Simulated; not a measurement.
# ClRb2Br6, PBE: a self-consistent calculation at fixed positions

Program: an electronic-structure code (development build), plane waves with its own PAW datasets. The cell is a known structure type with other elements put in, then strained and with its atoms displaced. It was generated, and needn't be a real material.

## Input

Lengths are in Å, energies in eV and positions fractional. Keys for the starting density, mixing and convergence are left out.

```yaml
crystal:
  lattice:
    - [-0.048486, 4.930295, 4.929336]
    - [4.903556, -0.080308, 4.961158]
    - [4.862259, 4.920821, -0.039012]
  atoms:
    - { symbol: Cl, position: [0.013056, 0.000191, 0.998537] }
    - { symbol: Rb, position: [0.255936, 0.197726, 0.287359] }
    - { symbol: Rb, position: [0.736452, 0.732023, 0.778776] }
    - { symbol: Br, position: [0.734209, 0.245623, 0.252712] }
    - { symbol: Br, position: [0.281277, 0.69722, 0.312364] }
    - { symbol: Br, position: [0.218068, 0.742774, 0.764278] }
    - { symbol: Br, position: [0.716151, 0.234427, 0.781378] }
    - { symbol: Br, position: [0.230077, 0.249104, 0.739705] }
    - { symbol: Br, position: [0.771191, 0.742352, 0.245584] }
kpoints:
  mp_grid: { grid: [3, 3, 3], shift: [0.0, 0.0, 0.5] }
magnetization:
  spin_polarized: false
scf:
  occupations: { method: fermi_dirac }
  lower_state_search: "off"
hamiltonian:
  pseudopotentials: { kind: paw }
  xc: pbe
basis:
  ecutwfc: 420
```

## Result

- Free energy: -24317.0275 eV per cell, -2701.8919 eV per atom (its zero depends on the PAW datasets)
- Energy extrapolated to zero smearing: -24316.9634 eV per cell
- Valence electrons: 67
- k-points at the start of the run: 14
- Spin: not polarised

Electrons near each atom are the smooth valence density's integral over a sphere (radii in Å: Cl 1.28, Rb 1.40, Br 1.40). The spheres may overlap, only waves up to 11 Å⁻¹ are summed, and the values aren't ionic charges.

| Atom | Electrons |
|---|---|
| Cl 1 | 6.21 |
| Rb 2 | 7.48 |
| Rb 3 | 7.47 |
| Br 4 | 6.03 |
| Br 5 | 6.00 |
| Br 6 | 6.03 |
| Br 7 | 6.03 |
| Br 8 | 6.07 |
| Br 9 | 6.04 |

Long-wave Fourier components of the smooth valence density, as its integral over the cell times exp(-iG·r), in electrons:

| h k l | d, Å | Re | Im |
|---|---|---|---|
| 0 1 0 | 5.769 | 5.50 | 0.08 |
| 1 0 0 | 5.721 | 4.46 | -0.31 |
| 0 0 1 | 5.705 | 4.39 | 0.33 |
| 1 1 1 | 5.646 | 4.39 | -0.13 |
| 1 0 1 | 4.965 | 3.14 | 6.11 |
| 1 1 0 | 4.964 | 2.37 | 0.30 |
| 0 1 1 | 4.907 | 2.35 | -0.03 |
| 0 1 -1 | 3.536 | 6.52 | 1.33 |
| 1 -1 0 | 3.522 | 6.62 | -1.91 |
| 1 0 -1 | 3.493 | 6.17 | 2.95 |
| 1 2 1 | 3.487 | 6.25 | 1.31 |
| 2 1 1 | 3.486 | 6.88 | 1.87 |
| 1 1 2 | 3.458 | 6.86 | 0.75 |
| 1 -1 1 | 3.017 | 3.03 | -0.76 |

This state isn't known to be the ground state.
